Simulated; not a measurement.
# TiPt3, a composed functional: a self-consistent calculation at fixed positions

Program: an electronic-structure code (development build), plane waves with its own PAW datasets. The cell is a known structure type with other elements put in, at an estimated volume. It was generated, and needn't be a real material.

## Input

Lengths are in Å, energies in eV and positions fractional. Keys for the starting density, mixing and convergence are left out.

```yaml
crystal:
  lattice:
    - [3.948746, 0.0, 0.0]
    - [0.0, 3.948746, 0.0]
    - [0.0, 0.0, 3.948746]
  atoms:
    - { symbol: Ti, position: [0.0, 0.0, 0.0] }
    - { symbol: Pt, position: [0.0, 0.5, 0.5] }
    - { symbol: Pt, position: [0.5, 0.0, 0.5] }
    - { symbol: Pt, position: [0.5, 0.5, 0.0] }
kpoints:
  mp_grid: { grid: [5, 5, 5], shift: [0.5, 0.5, 0.5] }
magnetization:
  spin_polarized: false
scf:
  occupations: { method: fermi_dirac }
  lower_state_search: "off"
hamiltonian:
  pseudopotentials: { kind: paw }
  xc: { exchange: b88, correlation: pbe }
basis:
  ecutwfc: 420
```

## Result

- Free energy: -40198.7528 eV per cell, -10049.6882 eV per atom (its zero depends on the PAW datasets)
- Energy extrapolated to zero smearing: -40198.7220 eV per cell
- Valence electrons: 66
- k-points at the start of the run: 10
- Spin: not polarised

Electrons near each atom are the smooth valence density's integral over a sphere (radii in Å: Ti 1.40, Pt 1.40). The spheres may overlap, only waves up to 11 Å⁻¹ are summed, and the values aren't ionic charges.

| Atom | Electrons |
|---|---|
| Ti 1 | 10.94 |
| Pt 2 | 17.11 |
| Pt 3 | 17.11 |
| Pt 4 | 17.11 |

Long-wave Fourier components of the smooth valence density, as its integral over the cell times exp(-iG·r), in electrons:

| h k l | d, Å | Re | Im |
|---|---|---|---|
| 0 0 1 | 3.949 | -4.59 | 0.00 |
| 0 1 0 | 3.949 | -4.59 | 0.00 |
| 1 0 0 | 3.949 | -4.59 | 0.00 |
| 0 1 1 | 2.792 | -3.31 | 0.00 |
| 0 1 -1 | 2.792 | -3.31 | 0.00 |
| 1 0 1 | 2.792 | -3.31 | 0.00 |
| 1 0 -1 | 2.792 | -3.31 | 0.00 |
| 1 1 0 | 2.792 | -3.31 | 0.00 |
| 1 -1 0 | 2.792 | -3.31 | 0.00 |
| 1 1 1 | 2.280 | 29.0 | 0.00 |
| 1 1 -1 | 2.280 | 29.0 | 0.00 |
| 1 -1 1 | 2.280 | 29.0 | 0.00 |
| 1 -1 -1 | 2.280 | 29.0 | 0.00 |
| 0 0 2 | 1.974 | 23.3 | 0.00 |

This state isn't known to be the ground state.
